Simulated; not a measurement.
# Ir2Ca3Zn2P4, revPBE: a self-consistent calculation at fixed positions

Program: an electronic-structure code (development build), plane waves with its own PAW datasets. The cell is a known structure type with other elements put in, then strained and with its atoms displaced. It was generated, and needn't be a real material.

## Input

Lengths are in Å, energies in eV and positions fractional. Keys for the starting density, mixing and convergence are left out.

```yaml
crystal:
  lattice:
    - [4.041418, 0.000472, -0.001716]
    - [-2.0203, 3.513469, 0.006392]
    - [-0.006211, 0.023135, 14.653516]
  atoms:
    - { symbol: Ir, position: [0.363207, 0.72187, 0.141439] }
    - { symbol: Ir, position: [0.651463, 0.334585, 0.856902] }
    - { symbol: Ca, position: [0.009848, 0.985985, 0.997281] }
    - { symbol: Zn, position: [0.340105, 0.672555, 0.570661] }
    - { symbol: Zn, position: [0.671707, 0.326099, 0.431884] }
    - { symbol: P, position: [0.314594, 0.70513, 0.881322] }
    - { symbol: P, position: [0.716814, 0.3989, 0.130202] }
    - { symbol: Ca, position: [0.002612, 0.007484, 0.273502] }
    - { symbol: Ca, position: [0.002304, 0.954692, 0.728998] }
    - { symbol: P, position: [0.351986, 0.674249, 0.398103] }
    - { symbol: P, position: [0.659969, 0.364498, 0.612656] }
kpoints:
  mp_grid: { grid: [5, 5, 2], shift: [0.0, 0.5, 0.0] }
magnetization:
  spin_polarized: false
scf:
  occupations: { method: fermi_dirac }
  lower_state_search: "off"
hamiltonian:
  pseudopotentials: { kind: paw }
  xc: revpbe
basis:
  ecutwfc: 420
```

## Result

- Free energy: -39034.9189 eV per cell, -3548.6290 eV per atom (its zero depends on the PAW datasets)
- Energy extrapolated to zero smearing: -39034.8373 eV per cell
- Valence electrons: 108
- k-points at the start of the run: 26
- Spin: not polarised

Electrons near each atom are the smooth valence density's integral over a sphere (radii in Å: Ir 1.40, Ca 1.40, Zn 1.40, P 1.39). The spheres may overlap, only waves up to 11 Å⁻¹ are summed, and the values aren't ionic charges.

| Atom | Electrons |
|---|---|
| Ir 1 | 16.21 |
| Ir 2 | 16.21 |
| Ca 3 | 8.60 |
| Zn 4 | 11.43 |
| Zn 5 | 11.42 |
| P 6 | 5.03 |
| P 7 | 5.01 |
| Ca 8 | 8.53 |
| Ca 9 | 8.59 |
| P 10 | 4.68 |
| P 11 | 4.68 |

Long-wave Fourier components of the smooth valence density, as its integral over the cell times exp(-iG·r), in electrons:

| h k l | d, Å | Re | Im |
|---|---|---|---|
| 0 0 1 | 14.653 | 5.74 | 0.48 |
| 0 0 2 | 7.327 | 1.51 | 0.13 |
| 0 0 3 | 4.885 | -17.8 | 0.22 |
| 0 0 4 | 3.663 | -16.5 | 1.15 |
| 0 1 0 | 3.514 | -2.80 | 4.67 |
| 1 0 0 | 3.504 | -8.47 | 0.62 |
| 1 -1 0 | 3.503 | -7.45 | -4.65 |
| 0 1 1 | 3.419 | 15.0 | -0.85 |
| 0 1 -1 | 3.414 | 0.26 | 4.33 |
| 1 -1 -1 | 3.409 | -5.53 | -3.91 |
| 1 0 1 | 3.408 | -1.49 | -0.25 |
| 1 0 -1 | 3.407 | 11.8 | -0.58 |
| 1 -1 1 | 3.405 | 15.9 | -0.59 |
| 0 1 2 | 3.172 | 15.7 | -1.88 |

This state isn't known to be the ground state.
